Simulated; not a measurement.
# Pd4Ge4, a composed functional: a self-consistent calculation at fixed positions

Program: an electronic-structure code (development build), plane waves with its own PAW datasets. The cell is strained, with displaced atoms. It was generated, and needn't be a real material.

## Input

Lengths are in Å, energies in eV and positions fractional. Keys for the starting density, mixing and convergence are left out.

```yaml
crystal:
  lattice:
    - [6.22084, -0.003192, 0.014074]
    - [-0.002949, 5.706575, -0.022286]
    - [0.007827, -0.013417, 3.482635]
  atoms:
    - { symbol: Pd, position: [0.129577, 0.048171, 0.222515] }
    - { symbol: Pd, position: [0.823277, 0.029204, 0.671168] }
    - { symbol: Pd, position: [0.683431, 0.491288, 0.701204] }
    - { symbol: Pd, position: [0.319894, 0.512808, 0.272456] }
    - { symbol: Ge, position: [0.568976, 0.185181, 0.263897] }
    - { symbol: Ge, position: [0.434354, 0.842543, 0.742915] }
    - { symbol: Ge, position: [0.071197, 0.298183, 0.696393] }
    - { symbol: Ge, position: [0.944043, 0.719692, 0.255838] }
kpoints:
  mp_grid: { grid: [2, 2, 4], shift: [0, 0, 0] }
magnetization:
  spin_polarized: false
scf:
  occupations: { method: fermi_dirac }
hamiltonian:
  pseudopotentials: { kind: paw }
  xc:
    exchange: pbe
    correlation: pbe
    exx: { coeff: 0.319, omega: 0.143 }
basis:
  ecutwfc: 420
```

## Result

The hybrid ran on the mesh above. Its free energy and density were then corrected to a 3×3×5 mesh, by adding the change that a PBE run showed between the two meshes.

- Free energy: -45089.9156 eV per cell, -5636.2394 eV per atom (its zero depends on the PAW datasets)
- Valence electrons: 128
- k-points at the start of the run: 12
- Spin: not polarised

Electrons near each atom are the smooth valence density's integral over a sphere (radii in Å: Pd 1.40, Ge 1.40). The spheres may overlap, only waves up to 11 Å⁻¹ are summed, and the values aren't ionic charges.

| Atom | Electrons |
|---|---|
| Pd 1 | 17.99 |
| Pd 2 | 17.98 |
| Pd 3 | 17.55 |
| Pd 4 | 17.58 |
| Ge 5 | 13.22 |
| Ge 6 | 12.90 |
| Ge 7 | 13.67 |
| Ge 8 | 13.22 |

Long-wave Fourier components of the smooth valence density, as its integral over the cell times exp(-iG·r), in electrons:

| h k l | d, Å | Re | Im |
|---|---|---|---|
| 1 0 0 | 6.221 | 5.04 | 2.01 |
| 0 1 0 | 5.706 | 4.67 | -7.90 |
| 1 -1 0 | 4.207 | 12.1 | 5.44 |
| 1 1 0 | 4.203 | 13.4 | -0.18 |
| 0 0 1 | 3.482 | -14.9 | -2.41 |
| 2 0 0 | 3.110 | 3.01 | -3.69 |
| 1 0 1 | 3.045 | -24.4 | -11.1 |
| 1 0 -1 | 3.033 | 22.2 | -3.24 |
| 0 1 -1 | 2.983 | 0.79 | 3.47 |
| 0 1 1 | 2.962 | 3.29 | 3.67 |
| 0 2 0 | 2.853 | 15.4 | -7.36 |
| 2 -1 0 | 2.732 | 37.1 | -2.52 |
| 2 1 0 | 2.730 | -17.3 | 2.12 |
| 1 -1 1 | 2.694 | -24.0 | -14.3 |

This state isn't known to be the ground state.
